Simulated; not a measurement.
# F4Ge, r2SCAN: a self-consistent calculation at fixed positions

Program: an electronic-structure code (development build), plane waves with its own PAW datasets. The cell is a crystal's, with a point defect. It was generated, and needn't be a real material.

## Input

Lengths are in Å, energies in eV and positions fractional. Keys for the starting density, mixing and convergence are left out.

```yaml
crystal:
  lattice:
    - [-2.63078, 2.808328, 2.68903]
    - [2.640177, -2.748626, 2.638725]
    - [2.686813, 2.804658, -2.629328]
  atoms:
    - { symbol: F, position: [0.382096, 0.347714, 0.329945] }
    - { symbol: F, position: [0.675672, 0.97326, 0.931278] }
    - { symbol: F, position: [0.973707, 0.004517, 0.684308] }
    - { symbol: Ge, position: [0.962676, 0.652276, 0.974172] }
    - { symbol: F, position: [0.015293, 0.97957, 0.009524] }
kpoints:
  mp_grid: { grid: [5, 5, 5], shift: [0.5, 0.0, 0.5] }
magnetization:
  spin_polarized: false
scf:
  occupations: { method: fermi_dirac }
  lower_state_search: "off"
hamiltonian:
  pseudopotentials: { kind: paw }
  xc: r2scan
basis:
  ecutwfc: 500
```

## Result

- Free energy: -7522.5814 eV per cell, -1504.5163 eV per atom (its zero depends on the PAW datasets)
- Energy extrapolated to zero smearing: -7522.5194 eV per cell
- Valence electrons: 42
- k-points at the start of the run: 63
- Spin: not polarised

Electrons near each atom are the smooth valence density's integral over a sphere (radii in Å: F 0.96, Ge 1.40). The spheres may overlap, only waves up to 11 Å⁻¹ are summed, and the values aren't ionic charges.

| Atom | Electrons |
|---|---|
| F 1 | 6.62 |
| F 2 | 6.68 |
| F 3 | 6.68 |
| Ge 4 | 14.99 |
| F 5 | 7.39 |

Long-wave Fourier components of the smooth valence density, as the integral over the cell of the density times exp(-iG·r), in electrons:

| h k l | d, Å | Re | Im |
|---|---|---|---|
| 1 0 0 | 3.906 | 14.9 | 4.19 |
| 0 0 1 | 3.903 | 16.4 | 4.07 |
| 1 -1 0 | 3.824 | 11.7 | -5.49 |
| 0 1 -1 | 3.822 | 10.2 | 2.87 |
| 0 1 0 | 3.772 | 7.95 | 5.12 |
| 1 0 -1 | 3.760 | 20.3 | -1.22 |
| 1 -1 1 | 2.805 | -7.19 | -6.24 |
| 1 1 -1 | 2.663 | -7.40 | 4.44 |
| 1 -1 -1 | 2.663 | -1.73 | -3.53 |
| 1 0 1 | 2.284 | 5.02 | 13.4 |
| 2 -1 0 | 2.250 | -0.02 | -13.3 |
| 0 1 -2 | 2.248 | 0.60 | 13.6 |
| 1 -2 1 | 2.220 | -1.82 | 10.8 |
| 1 1 0 | 2.218 | -0.53 | 13.9 |

This state isn't known to be the ground state.
